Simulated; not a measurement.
# Sn2Th2Ni2, PBE with spin-orbit coupling: a self-consistent calculation at fixed positions

Program: an electronic-structure code (development build), plane waves with its own PAW datasets. The cell matches entry 1538067 of the Crystallography Open Database, at 0.978 times its volume per atom.

## Input

Lengths are in Å, energies in eV and positions fractional. Keys for the starting density, mixing and convergence are left out.

```yaml
crystal:
  lattice:
    - [3.24615559, 6.49231117, 3.24615559]
    - [3.24615559, 0.0, 3.24615559]
    - [-3.24615559, 0.0, 3.24615559]
  atoms:
    - { symbol: Sn, position: [0.0, 0.5, 0.5] }
    - { symbol: Sn, position: [0.5, 0.5, 0.0] }
    - { symbol: Th, position: [0.25, 0.25, 0.0] }
    - { symbol: Th, position: [0.75, 0.25, 0.5] }
    - { symbol: Ni, position: [0.0, 0.0, 0.0], spin: 2, spin_axis: [-0.70711, 0.0, 0.70711] }
    - { symbol: Ni, position: [0.5, 0.0, 0.5], spin: 2, spin_axis: [-0.70711, 0.0, 0.70711] }
kpoints:
  mp_grid: { grid: [3, 5, 4], shift: [0.0, 0.5, 0.5] }
magnetization:
  noncollinear: true
  spin_orbit: true
scf:
  occupations: { method: fermi_dirac }
hamiltonian:
  pseudopotentials: { kind: paw_fr }
  xc: pbe
basis:
  ecutwfc: 420
```

## Result

- Free energy: -50343.0275 eV per cell, -8390.5046 eV per atom (its zero depends on the PAW datasets)
- Energy extrapolated to zero smearing: -50342.9607 eV per cell
- Valence electrons: 88
- k-points at the start of the run: 30
- Spin: spinor wavefunctions, with every site's spin moment under 0.01 μB

Electrons near each atom are the smooth valence density's integral over a sphere (radii in Å: Sn 1.40, Th 1.40, Ni 1.38). The spheres may overlap, only waves up to 11 Å⁻¹ are summed, and the values aren't ionic charges.

| Atom | Electrons |
|---|---|
| Sn 1 | 12.69 |
| Sn 2 | 12.69 |
| Th 3 | 8.86 |
| Th 4 | 8.86 |
| Ni 5 | 17.54 |
| Ni 6 | 17.54 |

Long-wave Fourier components of the smooth valence density, as the integral over the cell of the density times exp(-iG·r), in electrons:

| h k l | d, Å | Re | Im |
|---|---|---|---|
| 0 1 0 | 3.748 | 10.6 | -11.1 |
| 1 0 1 | 3.748 | 10.6 | -11.1 |
| 1 0 -1 | 3.748 | 10.6 | -11.1 |
| 2 1 0 | 3.748 | 10.6 | 11.1 |
| 1 1 1 | 3.246 | 36.7 | 0.00 |
| 1 1 -1 | 3.246 | 36.7 | 0.00 |
| 2 0 0 | 3.246 | 36.7 | 0.00 |
| 0 0 2 | 2.295 | 39.4 | 0.00 |
| 2 2 0 | 2.295 | 39.4 | 0.00 |
| 1 -1 1 | 2.295 | 39.4 | 0.00 |
| 1 -1 -1 | 2.295 | 39.4 | 0.00 |
| 3 1 1 | 2.295 | 39.4 | 0.00 |
| 3 1 -1 | 2.295 | 39.4 | 0.00 |
| 1 2 1 | 1.958 | 10.5 | 1.73 |

This state isn't known to be the ground state.
